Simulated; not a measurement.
# BaCaMoO6, LDA: a self-consistent calculation at fixed positions

Program: an electronic-structure code (development build), plane waves with its own PAW datasets. The cell is a crystal's, with a point defect. It was generated, and needn't be a real material.

## Input

Lengths are in Å, energies in eV and positions fractional. Keys for the starting density, mixing and convergence are left out.

```yaml
crystal:
  lattice:
    - [0.029486, 4.251828, 4.21181]
    - [4.169581, 0.056668, 4.184629]
    - [4.217723, 4.272789, 0.008526]
  atoms:
    - { symbol: Ba, position: [0.247723, 0.238127, 0.258377] }
    - { symbol: Ca, position: [0.023679, 0.010625, 0.973426] }
    - { symbol: Mo, position: [0.478304, 0.523467, 0.483773] }
    - { symbol: O, position: [0.735487, 0.288961, 0.271808] }
    - { symbol: O, position: [0.310008, 0.681529, 0.252231] }
    - { symbol: O, position: [0.267245, 0.753212, 0.717741] }
    - { symbol: O, position: [0.723877, 0.299904, 0.707595] }
    - { symbol: O, position: [0.298637, 0.241035, 0.737715] }
    - { symbol: O, position: [0.747205, 0.735067, 0.252771] }
kpoints:
  mp_grid: { grid: [4, 4, 4], shift: [0.5, 0.0, 0.0] }
magnetization:
  spin_polarized: false
scf:
  occupations: { method: fermi_dirac }
  lower_state_search: "off"
hamiltonian:
  pseudopotentials: { kind: paw }
  xc: lda
basis:
  ecutwfc: 420
```

## Result

- Free energy: -15729.2458 eV per cell, -1747.6940 eV per atom (its zero depends on the PAW datasets)
- Energy extrapolated to zero smearing: -15729.1086 eV per cell
- Valence electrons: 70
- k-points at the start of the run: 32
- Spin: not polarised

Electrons near each atom are the smooth valence density's integral over a sphere (radii in Å: Ba 1.40, Ca 1.40, Mo 1.40, O 0.95). The spheres may overlap, only waves up to 11 Å⁻¹ are summed, and the values aren't ionic charges.

| Atom | Electrons |
|---|---|
| Ba 1 | 7.32 |
| Ca 2 | 8.79 |
| Mo 3 | 13.97 |
| O 4 | 5.58 |
| O 5 | 5.74 |
| O 6 | 5.60 |
| O 7 | 5.50 |
| O 8 | 5.59 |
| O 9 | 5.51 |

Long-wave Fourier components of the smooth valence density, as its integral over the cell times exp(-iG·r), in electrons:

| h k l | d, Å | Re | Im |
|---|---|---|---|
| 1 1 1 | 4.888 | -6.93 | 5.16 |
| 0 0 1 | 4.875 | -7.15 | -6.21 |
| 1 0 0 | 4.843 | -8.49 | -8.18 |
| 0 1 0 | 4.801 | -7.64 | -5.16 |
| 1 0 1 | 4.233 | 22.3 | 1.52 |
| 1 1 0 | 4.194 | 21.6 | -3.37 |
| 0 1 1 | 4.178 | 21.6 | 4.13 |
| 1 1 2 | 3.002 | 8.38 | 0.84 |
| 2 1 1 | 2.992 | 8.20 | 1.54 |
| 1 0 -1 | 2.967 | 7.51 | -1.42 |
| 0 1 -1 | 2.967 | 8.19 | -4.08 |
| 1 2 1 | 2.953 | 7.56 | 2.19 |
| 1 -1 0 | 2.947 | 8.93 | -0.35 |
| 2 1 2 | 2.566 | -1.47 | -3.84 |

This state isn't known to be the ground state.
